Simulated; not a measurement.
# Co3N, a composed functional: a self-consistent calculation at fixed positions

Program: an electronic-structure code (development build), plane waves with its own PAW datasets. The cell is a known structure type with other elements put in, at an estimated volume. It was generated, and needn't be a real material.

## Input

Lengths are in Å, energies in eV and positions fractional. Keys for the starting density, mixing and convergence are left out.

```yaml
crystal:
  lattice:
    - [3.663344, 0.0, 0.0]
    - [0.0, 3.663344, 0.0]
    - [0.0, 0.0, 3.663344]
  atoms:
    - { symbol: Co, position: [0.5, 0.0, 0.0], spin: 3.0 }
    - { symbol: Co, position: [0.0, 0.5, 0.0], spin: 3.0 }
    - { symbol: Co, position: [0.0, 0.0, 0.5], spin: 3.0 }
    - { symbol: "N", position: [0.0, 0.0, 0.0] }
kpoints:
  mp_grid: { grid: [5, 5, 5], shift: [0, 0, 0] }
magnetization:
  spin_polarized: true
scf:
  occupations: { method: fermi_dirac }
hamiltonian:
  pseudopotentials: { kind: paw }
  xc: { exchange: pbe, correlation: pbe, exx: { coeff: 0.234 } }
basis:
  ecutwfc: 420
```

## Result

- Free energy: -15756.5274 eV per cell, -3939.1318 eV per atom (its zero depends on the PAW datasets)
- Energy extrapolated to zero smearing: -15756.5271 eV per cell
- Valence electrons: 56
- k-points at the start of the run: 10
- Spin: collinear
- Total spin moment of the cell: about 6.0 μB

Electrons near each atom are the smooth valence density's integral over a sphere (radii in Å: Co 1.39, N 1.02). The spheres may overlap, only waves up to 11 Å⁻¹ are summed, and the values aren't ionic charges. The spin moments are the program's own, from other spheres that don't overlap.

| Atom | Electrons | Spin moment, μB |
|---|---|---|
| Co 1 | 17.36 | 1.93 |
| Co 2 | 17.36 | 1.93 |
| Co 3 | 17.36 | 1.93 |
| N 4 | 5.46 | 0.20 |

Long-wave Fourier components of the smooth valence density, as its integral over the cell times exp(-iG·r), in electrons:

| h k l | d, Å | Re | Im |
|---|---|---|---|
| 0 0 1 | 3.663 | 17.5 | 0.00 |
| 0 1 0 | 3.663 | 17.5 | 0.00 |
| 1 0 0 | 3.663 | 17.5 | 0.00 |
| 0 1 1 | 2.590 | -8.58 | 0.00 |
| 0 1 -1 | 2.590 | -8.58 | 0.00 |
| 1 0 1 | 2.590 | -8.58 | 0.00 |
| 1 0 -1 | 2.590 | -8.58 | 0.00 |
| 1 1 0 | 2.590 | -8.58 | 0.00 |
| 1 -1 0 | 2.590 | -8.58 | 0.00 |
| 1 1 1 | 2.115 | -27.8 | 0.00 |
| 1 1 -1 | 2.115 | -27.8 | 0.00 |
| 1 -1 1 | 2.115 | -27.8 | 0.00 |
| 1 -1 -1 | 2.115 | -27.8 | 0.00 |
| 0 0 2 | 1.832 | 28.4 | 0.00 |

This state isn't known to be the ground state.
